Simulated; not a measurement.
# Ni5Tb, PBE: a self-consistent calculation at fixed positions

Program: an electronic-structure code (development build), plane waves with its own PAW datasets. The cell matches entry 1523789 of the Crystallography Open Database, at 1.028 times its volume per atom.

## Input

Lengths are in Å, energies in eV and positions fractional. Keys for the starting density, mixing and convergence are left out.

```yaml
crystal:
  lattice:
    - [4.938991, 0.0, 0.0]
    - [-2.469496, 4.277294, 0.0]
    - [0.0, 0.0, 4.00246]
  atoms:
    - { symbol: Ni, position: [0.5, 0.0, 0.5] }
    - { symbol: Ni, position: [0.5, 0.5, 0.5] }
    - { symbol: Ni, position: [0.0, 0.5, 0.5] }
    - { symbol: Ni, position: [0.3333, 0.6667, 0.0] }
    - { symbol: Ni, position: [0.6666, 0.3333, 0.0] }
    - { symbol: Tb, position: [0.0, 0.0, 0.0] }
kpoints:
  mp_grid: { grid: [4, 4, 5], shift: [0.0, 0.0, 0.5] }
magnetization:
  spin_polarized: false
scf:
  occupations: { method: fermi_dirac }
  lower_state_search: "off"
hamiltonian:
  pseudopotentials: { kind: paw }
  xc: pbe
basis:
  ecutwfc: 420
```

## Result

- Free energy: -39138.9183 eV per cell, -6523.1531 eV per atom (its zero depends on the PAW datasets)
- Energy extrapolated to zero smearing: -39138.3690 eV per cell
- Valence electrons: 109
- k-points at the start of the run: 21
- Spin: not polarised

Electrons near each atom are the smooth valence density's integral over a sphere (radii in Å: Ni 1.38, Tb 1.40). The spheres may overlap, only waves up to 11 Å⁻¹ are summed, and the values aren't ionic charges.

| Atom | Electrons |
|---|---|
| Ni 1 | 17.81 |
| Ni 2 | 17.81 |
| Ni 3 | 17.81 |
| Ni 4 | 17.82 |
| Ni 5 | 17.82 |
| Tb 6 | 16.89 |

Long-wave Fourier components of the smooth valence density, as its integral over the cell times exp(-iG·r), in electrons:

| h k l | d, Å | Re | Im |
|---|---|---|---|
| 0 1 0 | 4.277 | -16.6 | 0.00 |
| 1 0 0 | 4.277 | -16.6 | 0.00 |
| 1 -1 0 | 4.277 | -16.6 | 0.00 |
| 0 0 1 | 4.003 | -1.20 | 0.00 |
| 0 1 1 | 2.922 | 11.4 | 0.00 |
| 0 1 -1 | 2.922 | 11.4 | 0.00 |
| 1 0 1 | 2.922 | 11.4 | 0.00 |
| 1 0 -1 | 2.922 | 11.4 | 0.00 |
| 1 -1 1 | 2.922 | 11.4 | 0.00 |
| 1 -1 -1 | 2.922 | 11.4 | 0.00 |
| 1 1 0 | 2.470 | 21.9 | 0.01 |
| 1 -2 0 | 2.470 | 21.9 | 0.01 |
| 2 -1 0 | 2.470 | 21.9 | 0.02 |
| 0 2 0 | 2.139 | 30.3 | 0.00 |

This state isn't known to be the ground state.
